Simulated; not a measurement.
# Cl8, a composed functional: a self-consistent calculation at fixed positions

Program: an electronic-structure code (development build), plane waves with its own PAW datasets. The cell is strained, with displaced atoms. It was generated, and needn't be a real material.

## Input

Lengths are in Å, energies in eV and positions fractional. Keys for the starting density, mixing and convergence are left out.

```yaml
crystal:
  lattice:
    - [3.061819, 6.459687, 0.050479]
    - [2.976427, -2.113433, -0.094987]
    - [3.17468, 2.038204, -8.113548]
  atoms:
    - { symbol: Cl, position: [0.120155, 0.00456, 0.892776] }
    - { symbol: Cl, position: [0.609824, 0.494806, 0.897206] }
    - { symbol: Cl, position: [0.493956, 0.109735, 0.400784] }
    - { symbol: Cl, position: [0.987765, 0.614263, 0.396927] }
    - { symbol: Cl, position: [0.39012, 0.521081, 0.105657] }
    - { symbol: Cl, position: [0.892249, 0.028751, 0.104679] }
    - { symbol: Cl, position: [0.017472, 0.397065, 0.597932] }
    - { symbol: Cl, position: [0.508793, 0.894962, 0.609556] }
kpoints:
  mp_grid: { grid: [3, 5, 3], shift: [0.5, 0.5, 0.0] }
magnetization:
  spin_polarized: false
scf:
  occupations: { method: fermi_dirac }
  lower_state_search: "off"
hamiltonian:
  pseudopotentials: { kind: paw }
  xc:
    exchange: { pbe: { weight: 1.0, kappa: 0.741, mu: 0.1247 } }
    correlation: lyp
basis:
  ecutwfc: 420
```

## Result

- Free energy: -8473.6374 eV per cell, -1059.2047 eV per atom (its zero depends on the PAW datasets)
- Energy extrapolated to zero smearing: -8473.6374 eV per cell
- Valence electrons: 56
- k-points at the start of the run: 23
- Spin: not polarised

Electrons near each atom are the smooth valence density's integral over a sphere (radii in Å: Cl 1.28). The spheres may overlap, only waves up to 11 Å⁻¹ are summed, and the values aren't ionic charges.

| Atom | Electrons |
|---|---|
| Cl 1 | 6.14 |
| Cl 2 | 6.19 |
| Cl 3 | 6.28 |
| Cl 4 | 6.30 |
| Cl 5 | 6.19 |
| Cl 6 | 6.14 |
| Cl 7 | 6.30 |
| Cl 8 | 6.28 |

Long-wave Fourier components of the smooth valence density, as its integral over the cell times exp(-iG·r), in electrons:

| h k l | d, Å | Re | Im |
|---|---|---|---|
| 0 0 1 | 8.083 | -0.23 | 0.15 |
| 1 0 0 | 6.466 | -0.23 | -0.45 |
| 1 0 1 | 6.442 | 0.15 | -0.63 |
| 1 0 -1 | 4.289 | -0.72 | 0.35 |
| 1 0 2 | 4.269 | 0.04 | 0.14 |
| 0 0 2 | 4.042 | 9.94 | -0.07 |
| 0 1 1 | 3.543 | -0.04 | 0.00 |
| 2 0 1 | 3.520 | 0.39 | -0.07 |
| 0 1 0 | 3.470 | 0.01 | -0.30 |
| 1 -1 0 | 3.451 | -0.40 | 0.51 |
| 2 0 0 | 3.233 | 17.1 | -0.45 |
| 1 -1 -1 | 3.233 | 16.6 | 0.42 |
| 2 0 2 | 3.221 | 16.7 | -0.68 |
| 1 -1 1 | 3.118 | 16.5 | 0.80 |

This state isn't known to be the ground state.
